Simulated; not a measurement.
# Ga2Pt2Mn2, PBE: a self-consistent calculation at fixed positions

Program: an electronic-structure code (development build), plane waves with its own PAW datasets. The cell matches entry 1523336 of the Crystallography Open Database, at 1.021 times its volume per atom.

## Input

Lengths are in Å, energies in eV and positions fractional. Keys for the starting density, mixing and convergence are left out.

```yaml
crystal:
  lattice:
    - [4.358412, 0.0, 0.0]
    - [-2.179206, 3.774497, 0.0]
    - [0.0, 0.0, 5.615181]
  atoms:
    - { symbol: Ga, position: [0.3333, 0.6667, 0.75] }
    - { symbol: Ga, position: [0.6666, 0.3333, 0.25] }
    - { symbol: Pt, position: [0.3333, 0.6667, 0.25] }
    - { symbol: Pt, position: [0.6666, 0.3333, 0.75] }
    - { symbol: Mn, position: [0.0, 0.0, 0.0] }
    - { symbol: Mn, position: [0.0, 0.0, 0.5] }
kpoints:
  mp_grid: { grid: [5, 5, 3], shift: [0.0, 0.0, 0.0] }
magnetization:
  spin_polarized: false
scf:
  occupations: { method: fermi_dirac }
  lower_state_search: "off"
hamiltonian:
  pseudopotentials: { kind: paw }
  xc: pbe
basis:
  ecutwfc: 420
```

## Result

- Free energy: -40409.9081 eV per cell, -6734.9847 eV per atom (its zero depends on the PAW datasets)
- Energy extrapolated to zero smearing: -40409.6842 eV per cell
- Valence electrons: 92
- k-points at the start of the run: 18
- Spin: not polarised

Electrons near each atom are the smooth valence density's integral over a sphere (radii in Å: Ga 1.40, Pt 1.40, Mn 1.40). The spheres may overlap, only waves up to 11 Å⁻¹ are summed, and the values aren't ionic charges.

| Atom | Electrons |
|---|---|
| Ga 1 | 12.35 |
| Ga 2 | 12.35 |
| Pt 3 | 17.02 |
| Pt 4 | 17.02 |
| Mn 5 | 14.20 |
| Mn 6 | 14.20 |

Long-wave Fourier components of the smooth valence density, as its integral over the cell times exp(-iG·r), in electrons:

| h k l | d, Å | Re | Im |
|---|---|---|---|
| 0 1 0 | 3.775 | 0.39 | 0.00 |
| 1 0 0 | 3.775 | 0.38 | -0.01 |
| 1 -1 0 | 3.775 | 0.38 | -0.01 |
| 0 1 1 | 3.133 | 3.47 | 0.00 |
| 0 1 -1 | 3.133 | -3.47 | 0.00 |
| 1 0 1 | 3.133 | -3.46 | 0.00 |
| 1 0 -1 | 3.133 | 3.46 | 0.00 |
| 1 -1 1 | 3.133 | 3.46 | 0.00 |
| 1 -1 -1 | 3.133 | -3.46 | 0.00 |
| 0 0 2 | 2.808 | -18.0 | 0.00 |
| 0 1 2 | 2.253 | 31.9 | 0.00 |
| 0 1 -2 | 2.253 | 31.9 | 0.00 |
| 1 0 2 | 2.253 | 31.9 | 0.00 |
| 1 0 -2 | 2.253 | 31.9 | 0.00 |

This state isn't known to be the ground state.
